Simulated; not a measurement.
# IAuO3, Hartree-Fock: a self-consistent calculation at fixed positions

Program: an electronic-structure code (development build), plane waves with its own PAW datasets. The cell is a known structure type with other elements put in, at an estimated volume. It was generated, and needn't be a real material.

## Input

Lengths are in Å, energies in eV and positions fractional. Keys for the starting density, mixing and convergence are left out.

```yaml
crystal:
  lattice:
    - [4.277532, 0.0, 0.0]
    - [0.0, 4.277532, 0.0]
    - [0.0, 0.0, 4.277532]
  atoms:
    - { symbol: I, position: [0.5, 0.5, 0.5] }
    - { symbol: Au, position: [0.0, 0.0, 0.0] }
    - { symbol: O, position: [0.5, 0.5, 0.0] }
    - { symbol: O, position: [0.0, 0.5, 0.5] }
    - { symbol: O, position: [0.5, 0.0, 0.5] }
kpoints:
  mp_grid: { grid: [3, 3, 3], shift: [0, 0, 0] }
magnetization:
  spin_polarized: false
scf:
  occupations: { method: fermi_dirac }
hamiltonian:
  pseudopotentials: { kind: paw }
  xc: hf
basis:
  ecutwfc: 420
```

## Result

The hybrid ran on the mesh above. Its free energy and density were then corrected to a 4×4×4 mesh, by adding the change that a PBE run showed between the two meshes.

- Free energy: -22133.9267 eV per cell, -4426.7853 eV per atom (its zero depends on the PAW datasets)
- Valence electrons: 54
- k-points at the start of the run: 4
- Spin: not polarised

Electrons near each atom are the smooth valence density's integral over a sphere (radii in Å: I 1.40, Au 1.40, O 0.95). The spheres may overlap, only waves up to 11 Å⁻¹ are summed, and the values aren't ionic charges.

| Atom | Electrons |
|---|---|
| I 1 | 14.78 |
| Au 2 | 17.42 |
| O 3 | 5.69 |
| O 4 | 5.69 |
| O 5 | 5.69 |

Long-wave Fourier components of the smooth valence density, as its integral over the cell times exp(-iG·r), in electrons:

| h k l | d, Å | Re | Im |
|---|---|---|---|
| 0 0 1 | 4.277 | -2.79 | 0.00 |
| 0 1 0 | 4.277 | -2.79 | 0.00 |
| 1 0 0 | 4.277 | -2.79 | 0.00 |
| 0 1 1 | 3.025 | 17.1 | 0.00 |
| 0 1 -1 | 3.025 | 17.1 | 0.00 |
| 1 0 1 | 3.025 | 17.1 | 0.00 |
| 1 0 -1 | 3.025 | 17.1 | 0.00 |
| 1 1 0 | 3.025 | 17.1 | 0.00 |
| 1 -1 0 | 3.025 | 17.1 | 0.00 |
| 1 1 1 | 2.470 | 13.3 | 0.00 |
| 1 1 -1 | 2.470 | 13.3 | 0.00 |
| 1 -1 1 | 2.470 | 13.3 | 0.00 |
| 1 -1 -1 | 2.470 | 13.3 | 0.00 |
| 0 0 2 | 2.139 | 25.1 | 0.00 |

This state isn't known to be the ground state.
